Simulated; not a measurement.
# Mo2C3Er2, a composed functional: a self-consistent calculation at fixed positions

Program: an electronic-structure code (development build), plane waves with its own PAW datasets. The cell is strained, with displaced atoms. It was generated, and needn't be a real material.

## Input

Lengths are in Å, energies in eV and positions fractional. Keys for the starting density, mixing and convergence are left out.

```yaml
crystal:
  lattice:
    - [-0.008344, 3.363079, -0.060682]
    - [5.892489, -1.696113, 0.018237]
    - [2.095411, 0.091176, -5.362822]
  atoms:
    - { symbol: Mo, position: [0.097123, 0.26266, 0.672273] }
    - { symbol: Mo, position: [0.794464, 0.704639, 0.337956] }
    - { symbol: C, position: [0.998355, 0.964141, 0.020781] }
    - { symbol: Er, position: [0.458216, 0.741072, 0.856685] }
    - { symbol: Er, position: [0.557154, 0.229989, 0.193589] }
    - { symbol: C, position: [0.861698, 0.508003, 0.754793] }
    - { symbol: C, position: [0.221137, 0.502759, 0.258036] }
kpoints:
  mp_grid: { grid: [6, 4, 4], shift: [0.0, 0.5, 0.0] }
magnetization:
  spin_polarized: false
scf:
  occupations: { method: methfessel_paxton, width: 0.0205 }
  lower_state_search: "off"
hamiltonian:
  pseudopotentials: { kind: paw }
  xc: { exchange: pbe, correlation: none }
basis:
  ecutwfc: 420
```

## Result

- Free energy: -34481.1827 eV per cell, -4925.8832 eV per atom (its zero depends on the PAW datasets)
- Energy extrapolated to zero smearing: -34481.1828 eV per cell
- Valence electrons: 84
- k-points at the start of the run: 48
- Spin: not polarised

Electrons near each atom are the smooth valence density's integral over a sphere (radii in Å: Mo 1.40, C 1.06, Er 1.40). The spheres may overlap, only waves up to 11 Å⁻¹ are summed, and the values aren't ionic charges.

| Atom | Electrons |
|---|---|
| Mo 1 | 12.66 |
| Mo 2 | 12.91 |
| C 3 | 3.92 |
| Er 4 | 20.32 |
| Er 5 | 20.13 |
| C 6 | 3.77 |
| C 7 | 3.88 |

Long-wave Fourier components of the smooth valence density, as its integral over the cell times exp(-iG·r), in electrons:

| h k l | d, Å | Re | Im |
|---|---|---|---|
| 0 1 0 | 5.479 | -6.37 | 0.71 |
| 0 0 1 | 5.356 | 10.4 | -2.98 |
| 0 1 1 | 4.810 | -7.47 | 3.91 |
| 0 1 -1 | 3.277 | 16.3 | 5.96 |
| 1 -1 0 | 3.230 | 1.43 | 4.11 |
| 1 0 0 | 3.198 | -15.1 | 4.12 |
| 1 0 1 | 2.934 | -1.43 | 4.02 |
| 0 2 1 | 2.909 | -11.0 | 0.71 |
| 1 -1 -1 | 2.860 | 20.5 | 2.06 |
| 0 1 2 | 2.853 | -27.9 | 4.41 |
| 0 2 0 | 2.740 | -33.1 | -6.88 |
| 1 -1 1 | 2.680 | -32.4 | 3.26 |
| 0 0 2 | 2.678 | -22.3 | 4.48 |
| 1 0 -1 | 2.590 | -25.5 | -7.32 |

This state isn't known to be the ground state.
